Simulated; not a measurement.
# ZrF6Cs2, r2SCAN: a self-consistent calculation at fixed positions

Program: an electronic-structure code (development build), plane waves with its own PAW datasets. The cell is a slab in vacuum. It was generated, and needn't be a real material.

## Input

Lengths are in Å, energies in eV and positions fractional. Keys for the starting density, mixing and convergence are left out.

```yaml
crystal:
  lattice:
    - [8.241785, 0.0, 0.0]
    - [-2.670877, -6.065249, 0.0]
    - [0.0, 0.0, 11.569659]
  atoms:
    - { symbol: Zr, position: [0.253846, 0.133968, 0.163589] }
    - { symbol: F, position: [0.240548, 0.878711, 0.321108] }
    - { symbol: F, position: [0.237888, 0.347855, 0.301323] }
    - { symbol: F, position: [0.517771, 0.254384, 0.110911] }
    - { symbol: F, position: [0.247601, 0.354578, 0.060175] }
    - { symbol: F, position: [0.952494, 0.002937, 0.18321] }
    - { symbol: F, position: [0.198319, 0.838119, 0.07272] }
    - { symbol: Cs, position: [0.933047, 0.451192, 0.198207] }
    - { symbol: Cs, position: [0.550579, 0.784517, 0.15745] }
kpoints:
  mp_grid: { grid: [3, 3, 1], shift: [0.0, 0.0, 0.0] }
magnetization:
  spin_polarized: false
scf:
  occupations: { method: methfessel_paxton, width: 0.2742 }
  lower_state_search: "off"
hamiltonian:
  pseudopotentials: { kind: paw }
  xc: r2scan
basis:
  ecutwfc: 500
```

## Result

- Free energy: -20438.1546 eV per cell, -2270.9061 eV per atom (its zero depends on the PAW datasets)
- Energy extrapolated to zero smearing: -20438.1546 eV per cell
- Valence electrons: 72
- k-points at the start of the run: 5
- Spin: not polarised

Electrons near each atom are the smooth valence density's integral over a sphere (radii in Å: Zr 1.40, F 0.96, Cs 1.40). The spheres may overlap, only waves up to 11 Å⁻¹ are summed, and the values aren't ionic charges.

| Atom | Electrons |
|---|---|
| Zr 1 | 9.97 |
| F 2 | 6.65 |
| F 3 | 6.68 |
| F 4 | 6.72 |
| F 5 | 6.77 |
| F 6 | 6.69 |
| F 7 | 6.71 |
| Cs 8 | 6.67 |
| Cs 9 | 6.67 |

Long-wave Fourier components of the smooth valence density, as its integral over the cell times exp(-iG·r), in electrons:

| h k l | d, Å | Re | Im |
|---|---|---|---|
| 0 0 1 | 11.570 | 28.3 | -53.4 |
| 1 0 0 | 7.543 | 2.62 | -29.5 |
| 1 0 1 | 6.319 | -21.9 | -12.2 |
| 1 0 -1 | 6.319 | 17.0 | -4.46 |
| 1 -1 0 | 6.070 | 8.58 | -7.16 |
| 0 1 0 | 6.065 | 8.51 | -9.75 |
| 0 0 2 | 5.785 | -15.8 | -30.0 |
| 1 -1 1 | 5.375 | 0.69 | -10.9 |
| 1 -1 -1 | 5.375 | 9.51 | 2.57 |
| 0 1 1 | 5.372 | -4.24 | -13.4 |
| 0 1 -1 | 5.372 | 10.1 | 1.49 |
| 1 0 2 | 4.590 | -8.71 | 3.45 |
| 1 0 -2 | 4.590 | -4.17 | -1.54 |
| 1 -1 2 | 4.188 | -8.18 | -8.70 |

This state isn't known to be the ground state.
